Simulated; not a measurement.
# SnSe4Cu2Bi, a composed functional: a self-consistent calculation at fixed positions

Program: an electronic-structure code (development build), plane waves with its own PAW datasets. The cell is a known structure type with other elements put in, then strained and with its atoms displaced. It was generated, and needn't be a real material.

## Input

Lengths are in Å, energies in eV and positions fractional. Keys for the starting density, mixing and convergence are left out.

```yaml
crystal:
  lattice:
    - [0.047296, 5.779684, -0.222235]
    - [5.839818, 0.047296, -0.059467]
    - [3.001801, 3.131155, -6.00305]
  atoms:
    - { symbol: Sn, position: [0.514549, 0.53193, 0.948712] }
    - { symbol: Se, position: [0.421715, 0.384287, 0.722674] }
    - { symbol: Se, position: [0.629574, 0.134354, 0.265764] }
    - { symbol: Se, position: [0.849103, 0.848874, 0.733571] }
    - { symbol: Se, position: [0.144071, 0.606427, 0.257756] }
    - { symbol: Cu, position: [0.76702, 0.262292, 0.477452] }
    - { symbol: Cu, position: [0.252691, 0.760249, 0.478846] }
    - { symbol: Bi, position: [0.986516, 0.981771, 0.008023] }
kpoints:
  mp_grid: { grid: [4, 4, 3], shift: [0.5, 0.0, 0.5] }
magnetization:
  spin_polarized: false
scf:
  occupations: { method: fermi_dirac }
  lower_state_search: "off"
hamiltonian:
  pseudopotentials: { kind: paw }
  xc:
    exchange: { pbe: { weight: 1.0, kappa: 0.61, mu: 0.2362 } }
    correlation: lyp
basis:
  ecutwfc: 420
```

## Result

- Free energy: -53577.4907 eV per cell, -6697.1863 eV per atom (its zero depends on the PAW datasets)
- Energy extrapolated to zero smearing: -53577.4502 eV per cell
- Valence electrons: 131
- k-points at the start of the run: 24
- Spin: not polarised

Electrons near each atom are the smooth valence density's integral over a sphere (radii in Å: Sn 1.40, Se 1.40, Cu 1.40, Bi 1.40). The spheres may overlap, only waves up to 11 Å⁻¹ are summed, and the values aren't ionic charges.

| Atom | Electrons |
|---|---|
| Sn 1 | 12.72 |
| Se 2 | 15.22 |
| Se 3 | 15.13 |
| Se 4 | 15.48 |
| Se 5 | 15.20 |
| Cu 6 | 18.62 |
| Cu 7 | 18.42 |
| Bi 8 | 12.89 |

Long-wave Fourier components of the smooth valence density, as its integral over the cell times exp(-iG·r), in electrons:

| h k l | d, Å | Re | Im |
|---|---|---|---|
| 0 0 1 | 5.849 | -17.5 | -1.93 |
| 1 0 1 | 5.334 | -4.54 | -5.89 |
| 0 1 1 | 5.264 | -2.78 | -0.10 |
| 0 1 0 | 5.184 | -3.60 | 3.87 |
| 1 0 0 | 5.025 | -3.13 | 5.77 |
| 1 1 1 | 4.134 | -11.3 | -4.44 |
| 1 -1 0 | 4.072 | -12.3 | 0.09 |
| 1 1 2 | 3.489 | 49.7 | -37.1 |
| 1 -1 1 | 3.406 | 51.1 | 54.0 |
| 1 0 2 | 3.349 | 5.29 | -6.61 |
| 1 -1 -1 | 3.281 | 40.7 | -50.4 |
| 1 1 0 | 3.273 | 48.0 | 39.9 |
| 0 1 2 | 3.272 | 4.14 | -2.04 |
| 0 1 -1 | 3.214 | 4.86 | 6.78 |

This state isn't known to be the ground state.
